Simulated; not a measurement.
# BaAg2P2O8, r2SCAN: a self-consistent calculation at fixed positions

Program: an electronic-structure code (development build), plane waves with its own PAW datasets. The cell is a known structure type with other elements put in, then strained and with its atoms displaced. It was generated, and needn't be a real material.

## Input

Lengths are in Å, energies in eV and positions fractional. Keys for the starting density, mixing and convergence are left out.

```yaml
crystal:
  lattice:
    - [2.501679, 4.304765, -0.024599]
    - [-2.521435, 4.316171, 0.044724]
    - [-2.626765, 1.461281, 8.110797]
  atoms:
    - { symbol: Ba, position: [0.483744, 0.018857, 0.506435] }
    - { symbol: Ag, position: [0.351974, 0.308791, 0.996809] }
    - { symbol: Ag, position: [0.699477, 0.647825, 0.999764] }
    - { symbol: P, position: [0.070337, 0.851657, 0.22475] }
    - { symbol: P, position: [0.924998, 0.142275, 0.780372] }
    - { symbol: O, position: [0.131889, 0.711046, 0.41588] }
    - { symbol: O, position: [0.881905, 0.255852, 0.590678] }
    - { symbol: O, position: [0.055013, 0.19138, 0.148057] }
    - { symbol: O, position: [0.720835, 0.920621, 0.159207] }
    - { symbol: O, position: [0.339176, 0.587107, 0.146329] }
    - { symbol: O, position: [0.927543, 0.815833, 0.850448] }
    - { symbol: O, position: [0.262322, 0.101094, 0.846614] }
    - { symbol: O, position: [0.647744, 0.409874, 0.849987] }
kpoints:
  mp_grid: { grid: [4, 5, 3], shift: [0.5, 0.5, 0.0] }
magnetization:
  spin_polarized: false
scf:
  occupations: { method: cold, width: 0.021 }
  lower_state_search: "off"
hamiltonian:
  pseudopotentials: { kind: paw }
  xc: r2scan
basis:
  ecutwfc: 500
```

## Result

- Free energy: -27240.4555 eV per cell, -2095.4197 eV per atom (its zero depends on the PAW datasets)
- Energy extrapolated to zero smearing: -27240.4558 eV per cell
- Valence electrons: 106
- k-points at the start of the run: 30
- Spin: not polarised

Electrons near each atom are the smooth valence density's integral over a sphere (radii in Å: Ba 1.40, Ag 1.40, P 1.39, O 0.95). The spheres may overlap, only waves up to 11 Å⁻¹ are summed, and the values aren't ionic charges.

| Atom | Electrons |
|---|---|
| Ba 1 | 7.26 |
| Ag 2 | 18.49 |
| Ag 3 | 18.44 |
| P 4 | 8.37 |
| P 5 | 8.65 |
| O 6 | 5.86 |
| O 7 | 5.88 |
| O 8 | 5.90 |
| O 9 | 5.84 |
| O 10 | 5.77 |
| O 11 | 5.94 |
| O 12 | 5.82 |
| O 13 | 5.82 |

Long-wave Fourier components of the smooth valence density, as its integral over the cell times exp(-iG·r), in electrons:

| h k l | d, Å | Re | Im |
|---|---|---|---|
| 0 0 1 | 8.070 | 39.0 | 0.88 |
| 0 1 1 | 4.299 | -5.00 | -1.34 |
| 1 0 0 | 4.247 | -4.62 | 1.63 |
| 1 1 0 | 4.240 | -8.33 | 1.63 |
| 1 0 -1 | 4.106 | -5.12 | 3.14 |
| 1 1 1 | 4.066 | -6.05 | 0.08 |
| 0 1 0 | 4.058 | -3.69 | -3.40 |
| 0 0 2 | 4.035 | 24.9 | 0.19 |
| 0 1 2 | 3.576 | -20.0 | -3.29 |
| 1 1 -1 | 3.503 | -20.7 | 0.11 |
| 1 0 1 | 3.487 | -18.8 | 2.66 |
| 1 0 -2 | 3.263 | -19.9 | 0.98 |
| 1 1 2 | 3.227 | -24.3 | -0.46 |
| 0 1 -1 | 3.194 | -22.0 | -2.11 |

This state isn't known to be the ground state.
